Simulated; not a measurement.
# Cu2O4H4, HSE06: a self-consistent calculation at fixed positions

Program: an electronic-structure code (development build), plane waves with its own PAW datasets. The cell matches entry 9007849 of the Crystallography Open Database, at 1.025 times its volume per atom.

## Input

Lengths are in Å, energies in eV and positions fractional. Keys for the starting density, mixing and convergence are left out.

```yaml
crystal:
  lattice:
    - [2.971318, 0.0, 0.0]
    - [1.485659, -5.340024, 0.0]
    - [0.0, 0.0, -5.299594]
  atoms:
    - { symbol: Cu, position: [0.182, 0.636, 0.75] }
    - { symbol: Cu, position: [0.818, 0.364, 0.25] }
    - { symbol: O, position: [0.5583, 0.8834, 0.7466] }
    - { symbol: O, position: [0.4417, 0.1166, 0.2466] }
    - { symbol: O, position: [0.7994, 0.4012, 0.8033] }
    - { symbol: O, position: [0.2006, 0.5988, 0.3033] }
    - { symbol: H, position: [0.5058, 0.9884, 0.5882] }
    - { symbol: H, position: [0.4942, 0.0116, 0.0882] }
    - { symbol: H, position: [0.9001, 0.1998, 0.8086] }
    - { symbol: H, position: [0.0999, 0.8002, 0.3086] }
kpoints:
  mp_grid: { grid: [4, 2, 2], shift: [0, 0, 0] }
magnetization:
  spin_polarized: false
scf:
  occupations: { method: fermi_dirac }
hamiltonian:
  pseudopotentials: { kind: paw }
  xc: hse06
basis:
  ecutwfc: 420
```

## Result

The hybrid ran on the mesh above. Its free energy and density were then corrected to a 6×4×4 mesh, by adding the change that a PBE run showed between the two meshes.

- Free energy: -15576.9520 eV per cell, -1557.6952 eV per atom (its zero depends on the PAW datasets)
- Valence electrons: 66
- k-points at the start of the run: 12
- Spin: not polarised

Electrons near each atom are the smooth valence density's integral over a sphere (radii in Å: Cu 1.40, O 0.95, H 0.66). The spheres may overlap, only waves up to 11 Å⁻¹ are summed, and the values aren't ionic charges.

| Atom | Electrons |
|---|---|
| Cu 1 | 18.89 |
| Cu 2 | 18.89 |
| O 3 | 5.82 |
| O 4 | 5.82 |
| O 5 | 5.77 |
| O 6 | 5.77 |
| H 7 | 0.95 |
| H 8 | 0.95 |
| H 9 | 0.80 |
| H 10 | 0.80 |

Long-wave Fourier components of the smooth valence density, as its integral over the cell times exp(-iG·r), in electrons:

| h k l | d, Å | Re | Im |
|---|---|---|---|
| 0 1 0 | 5.340 | -21.4 | 0.00 |
| 0 1 1 | 3.762 | -23.9 | -2.61 |
| 0 1 -1 | 3.762 | 23.9 | -2.61 |
| 1 0 0 | 2.863 | 6.06 | 0.00 |
| 1 1 0 | 2.863 | 6.06 | 0.00 |
| 0 2 0 | 2.670 | -0.07 | 0.00 |
| 0 0 2 | 2.650 | -42.1 | 4.47 |
| 1 0 1 | 2.519 | 13.9 | 2.50 |
| 1 0 -1 | 2.519 | -13.9 | 2.50 |
| 1 1 1 | 2.519 | -13.9 | -2.50 |
| 1 1 -1 | 2.519 | 13.9 | -2.50 |
| 0 2 1 | 2.385 | 11.7 | 1.88 |
| 0 2 -1 | 2.385 | -11.7 | 1.88 |
| 0 1 2 | 2.374 | 16.1 | -4.44 |

This state isn't known to be the ground state.
